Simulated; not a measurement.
# TlHgN3O6, PBE: a self-consistent calculation at fixed positions

Program: an electronic-structure code (development build), plane waves with its own PAW datasets. The cell matches entry 1010351 of the Crystallography Open Database, at 0.978 times its volume per atom.

## Input

Lengths are in Å, energies in eV and positions fractional. Keys for the starting density, mixing and convergence are left out.

```yaml
crystal:
  lattice:
    - [5.344393, 0.0, 0.0]
    - [0.0, 5.344393, 0.0]
    - [0.0, 0.0, 5.344393]
  atoms:
    - { symbol: Tl, position: [0.0, 0.0, 0.0] }
    - { symbol: Hg, position: [0.5, 0.5, 0.5] }
    - { symbol: "N", position: [0.0, 0.5, 0.5] }
    - { symbol: "N", position: [0.5, 0.0, 0.5] }
    - { symbol: "N", position: [0.5, 0.5, 0.0] }
    - { symbol: O, position: [0.0, 0.24, 0.5] }
    - { symbol: O, position: [0.0, 0.76, 0.5] }
    - { symbol: O, position: [0.5, 0.0, 0.24] }
    - { symbol: O, position: [0.5, 0.0, 0.76] }
    - { symbol: O, position: [0.24, 0.5, 0.0] }
    - { symbol: O, position: [0.76, 0.5, 0.0] }
kpoints:
  mp_grid: { grid: [4, 4, 4], shift: [0.0, 0.0, 0.0] }
magnetization:
  spin_polarized: false
scf:
  occupations: { method: fermi_dirac }
  lower_state_search: "off"
hamiltonian:
  pseudopotentials: { kind: paw }
  xc: pbe
basis:
  ecutwfc: 420
```

## Result

- Free energy: -29789.5094 eV per cell, -2708.1372 eV per atom (its zero depends on the PAW datasets)
- Energy extrapolated to zero smearing: -29789.2765 eV per cell
- Valence electrons: 84
- k-points at the start of the run: 11
- Spin: not polarised

Electrons near each atom are the smooth valence density's integral over a sphere (radii in Å: Tl 1.40, Hg 1.40, N 1.02, O 0.95). The spheres may overlap, only waves up to 11 Å⁻¹ are summed, and the values aren't ionic charges.

| Atom | Electrons |
|---|---|
| Tl 1 | 11.10 |
| Hg 2 | 18.51 |
| N 3 | 5.12 |
| N 4 | 5.12 |
| N 5 | 5.12 |
| O 6 | 5.57 |
| O 7 | 5.57 |
| O 8 | 5.57 |
| O 9 | 5.57 |
| O 10 | 5.57 |
| O 11 | 5.57 |

Long-wave Fourier components of the smooth valence density, as its integral over the cell times exp(-iG·r), in electrons:

| h k l | d, Å | Re | Im |
|---|---|---|---|
| 0 0 1 | 5.344 | -10.2 | 0.00 |
| 0 1 0 | 5.344 | -10.2 | 0.00 |
| 1 0 0 | 5.344 | -10.2 | 0.00 |
| 0 1 1 | 3.779 | 9.80 | 0.00 |
| 0 1 -1 | 3.779 | 9.80 | 0.00 |
| 1 0 1 | 3.779 | 9.80 | 0.00 |
| 1 0 -1 | 3.779 | 9.80 | 0.00 |
| 1 1 0 | 3.779 | 9.80 | 0.00 |
| 1 -1 0 | 3.779 | 9.80 | 0.00 |
| 1 1 1 | 3.086 | 2.09 | 0.00 |
| 1 1 -1 | 3.086 | 2.09 | 0.00 |
| 1 -1 1 | 3.086 | 2.09 | 0.00 |
| 1 -1 -1 | 3.086 | 2.09 | 0.00 |
| 0 0 2 | 2.672 | 33.4 | 0.00 |

This state isn't known to be the ground state.
